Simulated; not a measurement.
# Zn4P2, PBE: a self-consistent calculation at fixed positions

Program: an electronic-structure code (development build), plane waves with its own PAW datasets. The cell is a known structure type with other elements put in, at an estimated volume. It was generated, and needn't be a real material.

## Input

Lengths are in Å, energies in eV and positions fractional. Keys for the starting density, mixing and convergence are left out.

```yaml
crystal:
  lattice:
    - [1.54746, 2.680275, 0.0]
    - [-1.54746, 2.680275, 0.0]
    - [0.0, -1.78685, 11.102747]
  atoms:
    - { symbol: Zn, position: [0.29, 0.29, 0.87] }
    - { symbol: Zn, position: [0.71, 0.71, 0.13] }
    - { symbol: Zn, position: [0.123, 0.123, 0.369] }
    - { symbol: Zn, position: [0.877, 0.877, 0.631] }
    - { symbol: P, position: [0.417, 0.417, 0.251] }
    - { symbol: P, position: [0.583, 0.583, 0.749] }
kpoints:
  mp_grid: { grid: [7, 7, 2], shift: [0.5, 0.5, 0.5] }
magnetization:
  spin_polarized: false
scf:
  occupations: { method: fermi_dirac }
  lower_state_search: "off"
hamiltonian:
  pseudopotentials: { kind: paw }
  xc: pbe
basis:
  ecutwfc: 420
```

## Result

- Free energy: -14782.6230 eV per cell, -2463.7705 eV per atom (its zero depends on the PAW datasets)
- Energy extrapolated to zero smearing: -14782.5804 eV per cell
- Valence electrons: 58
- k-points at the start of the run: 28
- Spin: not polarised

Electrons near each atom are the smooth valence density's integral over a sphere (radii in Å: Zn 1.40, P 1.39). The spheres may overlap, only waves up to 11 Å⁻¹ are summed, and the values aren't ionic charges.

| Atom | Electrons |
|---|---|
| Zn 1 | 11.73 |
| Zn 2 | 11.73 |
| Zn 3 | 11.79 |
| Zn 4 | 11.79 |
| P 5 | 5.34 |
| P 6 | 5.34 |

Long-wave Fourier components of the smooth valence density, as its integral over the cell times exp(-iG·r), in electrons:

| h k l | d, Å | Re | Im |
|---|---|---|---|
| 0 0 1 | 11.103 | 0.04 | 0.00 |
| 0 0 2 | 5.551 | -10.4 | 0.00 |
| 0 0 3 | 3.701 | 0.31 | 0.00 |
| 0 0 4 | 2.776 | -28.7 | 0.00 |
| 0 1 0 | 2.672 | 4.99 | 0.00 |
| 1 0 0 | 2.672 | 4.99 | 0.00 |
| 1 1 -1 | 2.672 | 5.00 | 0.00 |
| 1 1 0 | 2.646 | -11.9 | 0.00 |
| 0 1 -1 | 2.646 | -11.9 | 0.00 |
| 1 0 -1 | 2.646 | -11.9 | 0.00 |
| 1 1 -2 | 2.551 | -8.17 | 0.00 |
| 0 1 1 | 2.551 | -8.17 | 0.00 |
| 1 0 1 | 2.551 | -8.17 | 0.00 |
| 1 1 1 | 2.487 | -23.6 | 0.00 |

This state isn't known to be the ground state.
